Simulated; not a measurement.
# Si2Ag2Sr, HSE06 with spin-orbit coupling: a self-consistent calculation at fixed positions

Program: an electronic-structure code (development build), plane waves with its own PAW datasets. The cell is strained, with displaced atoms. It was generated, and needn't be a real material.

## Input

Lengths are in Å, energies in eV and positions fractional. Keys for the starting density, mixing and convergence are left out.

```yaml
crystal:
  lattice:
    - [0.039701, 4.461247, -0.036283]
    - [4.362462, 0.039701, -0.002512]
    - [2.204086, 2.293882, -5.452821]
  atoms:
    - { symbol: Si, position: [0.436007, 0.389161, 0.204421] }
    - { symbol: Si, position: [0.575343, 0.599315, 0.771186] }
    - { symbol: Ag, position: [0.757905, 0.306924, 0.481684] }
    - { symbol: Ag, position: [0.227484, 0.723658, 0.543797] }
    - { symbol: Sr, position: [0.98238, 0.015844, 0.017052] }
kpoints:
  mp_grid: { grid: [3, 3, 2], shift: [0, 0, 0] }
magnetization:
  noncollinear: true
  spin_orbit: true
scf:
  occupations: { method: cold, width: 0.0138 }
hamiltonian:
  pseudopotentials: { kind: paw_fr }
  xc: hse06
basis:
  ecutwfc: 420
```

## Result

The hybrid ran on the mesh above. Its free energy and density were then corrected to a 5×5×4 mesh, by adding the change that a PBE run showed between the two meshes.

- Free energy: -20004.9709 eV per cell, -4000.9942 eV per atom (its zero depends on the PAW datasets)
- Valence electrons: 56
- k-points at the start of the run: 10
- Spin: spinor wavefunctions, with every site's spin moment under 0.01 μB

Electrons near each atom are the smooth valence density's integral over a sphere (radii in Å: Si 1.40, Ag 1.40, Sr 1.40). The spheres may overlap, only waves up to 11 Å⁻¹ are summed, and the values aren't ionic charges.

| Atom | Electrons |
|---|---|
| Si 1 | 3.24 |
| Si 2 | 3.40 |
| Ag 3 | 18.17 |
| Ag 4 | 18.17 |
| Sr 5 | 8.05 |

Long-wave Fourier components of the smooth valence density, as its integral over the cell times exp(-iG·r), in electrons:

| h k l | d, Å | Re | Im |
|---|---|---|---|
| 0 0 1 | 5.433 | -23.8 | 1.89 |
| 1 0 1 | 4.150 | 6.81 | -0.18 |
| 1 0 0 | 4.103 | 5.39 | 0.96 |
| 0 1 1 | 4.049 | 4.96 | -1.98 |
| 0 1 0 | 4.047 | -4.76 | 0.01 |
| 1 1 1 | 3.147 | -18.5 | 3.09 |
| 1 -1 0 | 3.091 | -18.4 | -2.80 |
| 1 0 2 | 2.834 | -1.64 | 0.49 |
| 1 0 -1 | 2.790 | -2.41 | 0.01 |
| 0 1 2 | 2.788 | 7.68 | -1.93 |
| 0 1 -1 | 2.785 | 15.4 | -0.14 |
| 1 1 2 | 2.737 | 26.9 | -5.76 |
| 0 0 2 | 2.716 | 23.9 | -4.54 |
| 1 1 0 | 2.709 | 26.5 | -1.06 |

This state isn't known to be the ground state.
